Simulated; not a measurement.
# Cr2F4, PBE +U: a self-consistent calculation at fixed positions

Program: an electronic-structure code (development build), plane waves with its own PAW datasets. The cell matches entry 9009095 of the Crystallography Open Database, at 0.999 times its volume per atom.

## Input

Lengths are in Å, energies in eV and positions fractional. Keys for the starting density, mixing and convergence are left out.

```yaml
crystal:
  lattice:
    - [4.72971025, 0.0, 0.0]
    - [0.0, 4.71571702, 0.0]
    - [-0.396588, 0.0, 3.48078488]
  atoms:
    - { symbol: Cr, position: [0.0, 0.0, 0.0] }
    - { symbol: Cr, position: [0.5, 0.5, 0.5] }
    - { symbol: F, position: [0.297, 0.297, 0.044] }
    - { symbol: F, position: [0.203, 0.797, 0.456] }
    - { symbol: F, position: [0.703, 0.703, 0.956] }
    - { symbol: F, position: [0.797, 0.203, 0.544] }
kpoints:
  mp_grid: { grid: [4, 4, 5], shift: [0.5, 0.0, 0.0] }
magnetization:
  spin_polarized: true
scf:
  occupations: { method: cold, width: 0.0289 }
hamiltonian:
  pseudopotentials: { kind: paw }
  xc: pbe
  hubbard: { projectors: atomic, sites: [{ species: Cr, l: d, u_eff: 3.25 }] }
basis:
  ecutwfc: 420
```

## Result

- Free energy: -9988.2850 eV per cell, -1664.7142 eV per atom (its zero depends on the PAW datasets)
- Energy extrapolated to zero smearing: -9988.2850 eV per cell
- Valence electrons: 56
- k-points at the start of the run: 40 (the crystal's symmetry wasn't imposed)
- Spin: collinear
- Total spin moment of the cell: about -8.0 μB

Electrons near each atom are the smooth valence density's integral over a sphere (radii in Å: Cr 1.40, F 0.96). The spheres may overlap, only waves up to 11 Å⁻¹ are summed, and the values aren't ionic charges. The spin moments are the program's own, from other spheres that don't overlap.

| Atom | Electrons | Spin moment, μB |
|---|---|---|
| Cr 1 | 13.35 | -3.10 |
| Cr 2 | 13.35 | -3.10 |
| F 3 | 6.75 | -0.01 |
| F 4 | 6.75 | -0.01 |
| F 5 | 6.75 | -0.01 |
| F 6 | 6.75 | -0.01 |

Long-wave Fourier components of the smooth valence density, as its integral over the cell times exp(-iG·r), in electrons:

| h k l | d, Å | Re | Im |
|---|---|---|---|
| 1 1 0 | 3.329 | 21.7 | 0.00 |
| 1 -1 0 | 3.329 | 21.7 | 0.00 |
| 1 0 -1 | 2.962 | 18.1 | 0.00 |
| 0 1 1 | 2.800 | 12.0 | 0.00 |
| 0 1 -1 | 2.800 | 12.0 | 0.00 |
| 1 0 1 | 2.657 | 6.28 | 0.00 |
| 1 1 -1 | 2.508 | -18.7 | 0.00 |
| 1 -1 -1 | 2.508 | 18.7 | 0.00 |
| 0 2 0 | 2.358 | 0.31 | 0.00 |
| 2 0 0 | 2.350 | 0.30 | 0.00 |
| 1 1 1 | 2.315 | -14.9 | 0.00 |
| 1 -1 1 | 2.315 | 14.9 | 0.00 |
| 1 2 0 | 2.107 | 9.08 | 0.00 |
| 1 -2 0 | 2.107 | -9.08 | 0.00 |

This state isn't known to be the ground state.
